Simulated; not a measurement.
# S4SnHgZn2, PBE: a self-consistent calculation at fixed positions

Program: an electronic-structure code (development build), plane waves with its own PAW datasets. The cell is a known structure type with other elements put in, then strained and with its atoms displaced. It was generated, and needn't be a real material.

## Input

Lengths are in Å, energies in eV and positions fractional. Keys for the starting density, mixing and convergence are left out.

```yaml
crystal:
  lattice:
    - [0.10681, 5.55662, 0.029549]
    - [5.701389, 0.10681, -0.118634]
    - [3.01806, 2.80333, -5.50147]
  atoms:
    - { symbol: S, position: [0.398122, 0.384229, 0.744219] }
    - { symbol: S, position: [0.591817, 0.121291, 0.277959] }
    - { symbol: S, position: [0.879857, 0.867838, 0.733933] }
    - { symbol: S, position: [0.144854, 0.609502, 0.273922] }
    - { symbol: Sn, position: [0.489253, 0.514151, 0.985861] }
    - { symbol: Hg, position: [0.006329, 0.991475, 0.996891] }
    - { symbol: Zn, position: [0.72511, 0.285354, 0.488793] }
    - { symbol: Zn, position: [0.256023, 0.767264, 0.493164] }
kpoints:
  mp_grid: { grid: [4, 4, 4], shift: [0.5, 0.5, 0.5] }
magnetization:
  spin_polarized: false
scf:
  occupations: { method: methfessel_paxton, width: 0.2402 }
  lower_state_search: "off"
hamiltonian:
  pseudopotentials: { kind: paw }
  xc: pbe
basis:
  ecutwfc: 420
```

## Result

- Free energy: -30085.0621 eV per cell, -3760.6328 eV per atom (its zero depends on the PAW datasets)
- Energy extrapolated to zero smearing: -30085.0602 eV per cell
- Valence electrons: 82
- k-points at the start of the run: 32
- Spin: not polarised

Electrons near each atom are the smooth valence density's integral over a sphere (radii in Å: S 1.32, Sn 1.40, Hg 1.40, Zn 1.40). The spheres may overlap, only waves up to 11 Å⁻¹ are summed, and the values aren't ionic charges.

| Atom | Electrons |
|---|---|
| S 1 | 5.56 |
| S 2 | 5.45 |
| S 3 | 5.44 |
| S 4 | 5.49 |
| Sn 5 | 12.54 |
| Hg 6 | 18.66 |
| Zn 7 | 11.33 |
| Zn 8 | 11.49 |

Long-wave Fourier components of the smooth valence density, as its integral over the cell times exp(-iG·r), in electrons:

| h k l | d, Å | Re | Im |
|---|---|---|---|
| 0 0 1 | 5.453 | 5.30 | 0.30 |
| 0 1 1 | 5.137 | 5.61 | 0.91 |
| 1 0 0 | 4.972 | 2.22 | -2.24 |
| 0 1 0 | 4.963 | 3.88 | 2.15 |
| 1 0 1 | 4.926 | 6.46 | -1.25 |
| 1 1 1 | 4.054 | 6.12 | 1.86 |
| 1 -1 0 | 3.902 | 6.44 | -4.49 |
| 1 1 2 | 3.287 | 38.5 | -9.73 |
| 1 -1 -1 | 3.230 | 38.7 | -9.62 |
| 1 1 0 | 3.221 | 39.1 | 9.93 |
| 0 1 2 | 3.124 | 4.81 | 0.27 |
| 1 -1 1 | 3.119 | 38.3 | 16.9 |
| 1 0 -1 | 3.058 | 6.78 | -1.01 |
| 1 0 2 | 3.025 | 3.74 | -2.45 |

This state isn't known to be the ground state.
